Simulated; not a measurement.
# Ag2Br4, r2SCAN: a self-consistent calculation at fixed positions

Program: an electronic-structure code (development build), plane waves with its own PAW datasets. The cell is a known structure type with other elements put in, at an estimated volume. It was generated, and needn't be a real material.

## Input

Lengths are in Å, energies in eV and positions fractional. Keys for the starting density, mixing and convergence are left out.

```yaml
crystal:
  lattice:
    - [0.0, 4.136888, 4.136888]
    - [4.136888, 0.0, 4.136888]
    - [4.136888, 4.136888, 0.0]
  atoms:
    - { symbol: Ag, position: [0.0, 0.0, 0.0] }
    - { symbol: Ag, position: [0.25, 0.25, 0.25] }
    - { symbol: Br, position: [0.625, 0.625, 0.625] }
    - { symbol: Br, position: [0.125, 0.625, 0.625] }
    - { symbol: Br, position: [0.625, 0.625, 0.125] }
    - { symbol: Br, position: [0.625, 0.125, 0.625] }
kpoints:
  mp_grid: { grid: [4, 4, 4], shift: [0.0, 0.0, 0.0] }
magnetization:
  spin_polarized: false
scf:
  occupations: { method: fermi_dirac }
  lower_state_search: "off"
hamiltonian:
  pseudopotentials: { kind: paw }
  xc: r2scan
basis:
  ecutwfc: 500
```

## Result

- Free energy: -26375.3650 eV per cell, -4395.8942 eV per atom (its zero depends on the PAW datasets)
- Energy extrapolated to zero smearing: -26375.3285 eV per cell
- Valence electrons: 66
- k-points at the start of the run: 8
- Spin: not polarised

Electrons near each atom are the smooth valence density's integral over a sphere (radii in Å: Ag 1.40, Br 1.40). The spheres may overlap, only waves up to 11 Å⁻¹ are summed, and the values aren't ionic charges.

| Atom | Electrons |
|---|---|
| Ag 1 | 17.70 |
| Ag 2 | 17.70 |
| Br 3 | 6.04 |
| Br 4 | 6.04 |
| Br 5 | 6.04 |
| Br 6 | 6.04 |

Long-wave Fourier components of the smooth valence density, as its integral over the cell times exp(-iG·r), in electrons:

| h k l | d, Å | Re | Im |
|---|---|---|---|
| 0 0 1 | 4.777 | 8.90 | -8.90 |
| 0 1 0 | 4.777 | 8.90 | -8.90 |
| 1 0 0 | 4.777 | 8.90 | -8.90 |
| 1 1 1 | 4.777 | 8.90 | 8.90 |
| 0 1 -1 | 2.925 | 24.7 | 0.00 |
| 1 0 -1 | 2.925 | 24.7 | 0.00 |
| 1 1 2 | 2.925 | 24.7 | 0.00 |
| 1 -1 0 | 2.925 | 24.7 | 0.00 |
| 1 2 1 | 2.925 | 24.7 | 0.00 |
| 2 1 1 | 2.925 | 24.7 | 0.00 |
| 0 1 2 | 2.495 | 13.6 | 13.6 |
| 0 2 1 | 2.495 | 13.6 | 13.6 |
| 1 0 2 | 2.495 | 13.6 | 13.6 |
| 1 1 -1 | 2.495 | 13.6 | -13.6 |

This state isn't known to be the ground state.
